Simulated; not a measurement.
# TmSb, PBE +U: a self-consistent calculation at fixed positions

Program: an electronic-structure code (development build), plane waves with its own PAW datasets. The cell is a known structure type with other elements put in, at an estimated volume. It was generated, and needn't be a real material.

## Input

Lengths are in Å, energies in eV and positions fractional. Keys for the starting density, mixing and convergence are left out.

```yaml
crystal:
  lattice:
    - [0.0, 3.00171314, 3.00171314]
    - [3.00171314, 0.0, 3.00171314]
    - [3.00171314, 3.00171314, 0.0]
  atoms:
    - { symbol: Tm, position: [0.0, 0.0, 0.0], spin: 2.0 }
    - { symbol: Sb, position: [0.5, 0.5, 0.5] }
kpoints:
  mp_grid: { grid: [5, 5, 5], shift: [0.0, 0.0, 0.0] }
magnetization:
  spin_polarized: true
scf:
  occupations: { method: gaussian, width: 0.0753 }
hamiltonian:
  pseudopotentials: { kind: paw }
  xc: pbe
  hubbard:
    projectors: all-electron-ortho-atomic
    sites: [{ species: Tm, l: f, u_eff: 5.57 }]
basis:
  ecutwfc: 420
```

## Result

- Free energy: -19396.9180 eV per cell, -9698.4590 eV per atom (its zero depends on the PAW datasets)
- Energy extrapolated to zero smearing: -19396.9118 eV per cell
- Valence electrons: 38
- k-points at the start of the run: 63 (the crystal's symmetry wasn't imposed)
- Spin: collinear
- Total spin moment of the cell: about 1.8 μB

Electrons near each atom are the smooth valence density's integral over a sphere (radii in Å: Tm 1.40, Sb 1.40). The spheres may overlap, only waves up to 11 Å⁻¹ are summed, and the values aren't ionic charges. The spin moments are the program's own, from other spheres that don't overlap.

| Atom | Electrons | Spin moment, μB |
|---|---|---|
| Tm 1 | 20.83 | 1.75 |
| Sb 2 | 13.37 | 0.00 |

Eigenvalues of the Hubbard occupation matrices (spin up; spin down):

- Tm 1 4f: 1.00 1.00 1.00 1.00 1.00 1.00 1.00; 0.01 0.27 1.00 1.00 1.00 1.00 1.00

Long-wave Fourier components of the smooth valence density, as its integral over the cell times exp(-iG·r), in electrons:

| h k l | d, Å | Re | Im |
|---|---|---|---|
| 0 0 1 | 3.466 | 6.87 | 0.00 |
| 0 1 0 | 3.466 | 6.88 | 0.00 |
| 1 0 0 | 3.466 | 6.87 | 0.00 |
| 1 1 1 | 3.466 | 6.88 | 0.00 |
| 0 1 1 | 3.002 | 24.5 | 0.00 |
| 1 0 1 | 3.002 | 24.5 | 0.00 |
| 1 1 0 | 3.002 | 24.5 | 0.00 |
| 0 1 -1 | 2.123 | 18.4 | 0.00 |
| 1 0 -1 | 2.123 | 18.4 | 0.00 |
| 1 1 2 | 2.123 | 18.4 | 0.00 |
| 1 2 1 | 2.123 | 18.4 | 0.00 |
| 1 -1 0 | 2.123 | 18.4 | 0.00 |
| 2 1 1 | 2.123 | 18.4 | 0.00 |
| 0 1 2 | 1.810 | 5.30 | 0.00 |

This state isn't known to be the ground state. An open f shell has many self-consistent states, and a run often ends in a higher one.
